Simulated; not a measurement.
# S4Cu2Cr2, r2SCAN: a self-consistent calculation at fixed positions

Program: an electronic-structure code (development build), plane waves with its own PAW datasets. The cell is strained, with displaced atoms. It was generated, and needn't be a real material.

## Input

Lengths are in Å, energies in eV and positions fractional. Keys for the starting density, mixing and convergence are left out.

```yaml
crystal:
  lattice:
    - [5.471711, 2.993446, 0.109532]
    - [-1.851798, 3.04176, 0.058722]
    - [1.869349, 1.14535, 6.298794]
  atoms:
    - { symbol: S, position: [0.268564, 0.992171, 0.217598] }
    - { symbol: S, position: [0.754496, 0.496325, 0.20855] }
    - { symbol: S, position: [0.230614, 0.471666, 0.776165] }
    - { symbol: S, position: [0.731819, 0.007555, 0.771973] }
    - { symbol: Cu, position: [0.147431, 0.988879, 0.555347] }
    - { symbol: Cu, position: [0.633956, 0.503787, 0.559022] }
    - { symbol: Cr, position: [0.005586, 0.99661, 0.004701] }
    - { symbol: Cr, position: [0.512493, 0.494833, 0.000671] }
kpoints:
  mp_grid: { grid: [3, 5, 3], shift: [0.0, 0.0, 0.0] }
magnetization:
  spin_polarized: false
scf:
  occupations: { method: tetrahedron }
  lower_state_search: "off"
hamiltonian:
  pseudopotentials: { kind: paw }
  xc: r2scan
basis:
  ecutwfc: 500
```

## Result

- Free energy: -23652.6074 eV per cell, -2956.5759 eV per atom (its zero depends on the PAW datasets)
- Valence electrons: 90
- k-points at the start of the run: 23
- Spin: not polarised

Electrons near each atom are the smooth valence density's integral over a sphere (radii in Å: S 1.32, Cu 1.40, Cr 1.40). The spheres may overlap, only waves up to 11 Å⁻¹ are summed, and the values aren't ionic charges.

| Atom | Electrons |
|---|---|
| S 1 | 5.48 |
| S 2 | 5.47 |
| S 3 | 5.47 |
| S 4 | 5.45 |
| Cu 5 | 18.61 |
| Cu 6 | 18.55 |
| Cr 7 | 13.23 |
| Cr 8 | 13.29 |

Long-wave Fourier components of the smooth valence density, as the integral over the cell of the density times exp(-iG·r), in electrons:

| h k l | d, Å | Re | Im |
|---|---|---|---|
| 0 0 1 | 6.257 | -4.32 | 12.1 |
| 1 0 0 | 5.846 | -1.51 | -0.37 |
| 1 0 1 | 5.279 | 0.90 | 1.13 |
| 1 0 -1 | 3.683 | 0.89 | 1.99 |
| 0 1 0 | 3.556 | 0.01 | 0.66 |
| 1 0 2 | 3.269 | 0.11 | 0.17 |
| 0 1 1 | 3.138 | -0.09 | -2.06 |
| 0 0 2 | 3.128 | 31.0 | -21.0 |
| 1 -1 0 | 3.115 | 36.3 | -24.8 |
| 2 0 1 | 3.090 | 34.3 | 22.4 |
| 0 1 -1 | 3.046 | -0.51 | -0.93 |
| 1 -1 1 | 2.978 | -0.40 | 25.6 |
| 1 1 0 | 2.966 | 36.3 | -22.7 |
| 2 0 0 | 2.923 | 2.81 | -30.7 |

This state isn't known to be the ground state. Spin polarisation was switched off, and a magnetic state may lie much lower.
